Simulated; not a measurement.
# Cs2Co2S4, r2SCAN +U: a self-consistent calculation at fixed positions

Program: an electronic-structure code (development build), plane waves with its own PAW datasets. The cell is a known structure type with other elements put in, at an estimated volume. It was generated, and needn't be a real material.

## Input

Lengths are in Å, energies in eV and positions fractional. Keys for the starting density, mixing and convergence are left out.

```yaml
crystal:
  lattice:
    - [4.801332, 0.0, 0.0]
    - [0.0, 9.38322856, 0.0]
    - [-0.03601235, 0.0, 4.79804562]
  atoms:
    - { symbol: Cs, position: [0.75, 0.1976, 0.75] }
    - { symbol: Cs, position: [0.25, 0.8024, 0.25] }
    - { symbol: Co, position: [0.75, 0.5938, 0.75] }
    - { symbol: Co, position: [0.25, 0.4062, 0.25] }
    - { symbol: S, position: [0.75, 0.849, 0.75] }
    - { symbol: S, position: [0.25, 0.151, 0.25] }
    - { symbol: S, position: [0.75, 0.5, 0.25] }
    - { symbol: S, position: [0.25, 0.5, 0.75] }
kpoints:
  mp_grid: { grid: [4, 2, 4], shift: [0.0, 0.0, 0.5] }
magnetization:
  spin_polarized: true
scf:
  occupations: { method: fermi_dirac }
hamiltonian:
  pseudopotentials: { kind: paw }
  xc: r2scan
  hubbard:
    projectors: all-electron-ortho-atomic
    sites: [{ species: Co, l: d, u_eff: 5.0 }]
basis:
  ecutwfc: 500
```

## Result

- Free energy: -25260.0155 eV per cell, -3157.5019 eV per atom (its zero depends on the PAW datasets)
- Energy extrapolated to zero smearing: -25259.9442 eV per cell
- Valence electrons: 76
- k-points at the start of the run: 16
- Spin: collinear
- Total spin moment of the cell: about 6.8 μB

Electrons near each atom are the smooth valence density's integral over a sphere (radii in Å: Cs 1.40, Co 1.39, S 1.32). The spheres may overlap, only waves up to 11 Å⁻¹ are summed, and the values aren't ionic charges. The spin moments are the program's own, from other spheres that don't overlap.

| Atom | Electrons | Spin moment, μB |
|---|---|---|
| Cs 1 | 6.71 | 0.03 |
| Cs 2 | 6.71 | 0.03 |
| Co 3 | 15.98 | 2.68 |
| Co 4 | 15.98 | 2.68 |
| S 5 | 5.18 | 0.41 |
| S 6 | 5.18 | 0.41 |
| S 7 | 5.33 | -0.09 |
| S 8 | 5.33 | -0.09 |

Long-wave Fourier components of the smooth valence density, as its integral over the cell times exp(-iG·r), in electrons:

| h k l | d, Å | Re | Im |
|---|---|---|---|
| 0 1 0 | 9.383 | -26.6 | 0.00 |
| 0 2 0 | 4.692 | 8.20 | 0.00 |
| 1 1 0 | 4.274 | -13.0 | 0.00 |
| 1 -1 0 | 4.274 | 13.0 | 0.00 |
| 0 1 1 | 4.272 | -13.0 | 0.00 |
| 0 1 -1 | 4.272 | 13.0 | 0.00 |
| 1 0 -1 | 3.407 | 33.5 | 0.00 |
| 1 0 1 | 3.381 | -33.7 | 0.00 |
| 1 2 0 | 3.356 | 22.7 | 0.00 |
| 1 -2 0 | 3.356 | -22.7 | 0.00 |
| 0 2 1 | 3.354 | 22.7 | 0.00 |
| 0 2 -1 | 3.354 | -22.7 | 0.00 |
| 1 1 -1 | 3.202 | -9.82 | 0.00 |
| 1 -1 -1 | 3.202 | -9.82 | 0.00 |

This state isn't known to be the ground state.
